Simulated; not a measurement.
# PbS2, PBE: a self-consistent calculation at fixed positions

Program: an electronic-structure code (development build), plane waves with its own PAW datasets. The cell is a known structure type with other elements put in, at an estimated volume. It was generated, and needn't be a real material.

## Input

Lengths are in Å, energies in eV and positions fractional. Keys for the starting density, mixing and convergence are left out.

```yaml
crystal:
  lattice:
    - [3.845251, 0.0, 0.0]
    - [-1.922625, 3.330088, 0.0]
    - [0.0, 0.0, 5.88986]
  atoms:
    - { symbol: Pb, position: [0.0, 0.0, 0.0] }
    - { symbol: S, position: [0.33333, 0.66667, 0.265] }
    - { symbol: S, position: [0.66667, 0.33333, 0.735] }
kpoints:
  mp_grid: { grid: [5, 5, 3], shift: [0.0, 0.0, 0.0] }
magnetization:
  spin_polarized: false
scf:
  occupations: { method: fermi_dirac }
  lower_state_search: "off"
hamiltonian:
  pseudopotentials: { kind: paw }
  xc: pbe
basis:
  ecutwfc: 420
```

## Result

- Free energy: -13710.3867 eV per cell, -4570.1289 eV per atom (its zero depends on the PAW datasets)
- Energy extrapolated to zero smearing: -13710.3736 eV per cell
- Valence electrons: 26
- k-points at the start of the run: 12
- Spin: not polarised

Electrons near each atom are the smooth valence density's integral over a sphere (radii in Å: Pb 1.40, S 1.32). The spheres may overlap, only waves up to 11 Å⁻¹ are summed, and the values aren't ionic charges.

| Atom | Electrons |
|---|---|
| Pb 1 | 11.95 |
| S 2 | 5.17 |
| S 3 | 5.17 |

Long-wave Fourier components of the smooth valence density, as the integral over the cell of the density times exp(-iG·r), in electrons:

| h k l | d, Å | Re | Im |
|---|---|---|---|
| 0 0 1 | 5.890 | 10.5 | 0.00 |
| 0 1 0 | 3.330 | 5.13 | 0.00 |
| 1 0 0 | 3.330 | 5.13 | 0.00 |
| 1 -1 0 | 3.330 | 5.13 | 0.00 |
| 0 0 2 | 2.945 | 2.40 | 0.00 |
| 0 1 1 | 2.899 | 11.6 | 0.00 |
| 0 1 -1 | 2.899 | 3.13 | 0.00 |
| 1 0 1 | 2.899 | 3.13 | 0.00 |
| 1 0 -1 | 2.899 | 11.6 | 0.00 |
| 1 -1 1 | 2.899 | 11.6 | 0.00 |
| 1 -1 -1 | 2.899 | 3.13 | 0.00 |
| 0 1 2 | 2.206 | 5.97 | 0.00 |
| 0 1 -2 | 2.206 | 6.50 | 0.00 |
| 1 0 2 | 2.206 | 6.50 | 0.00 |

This state isn't known to be the ground state.
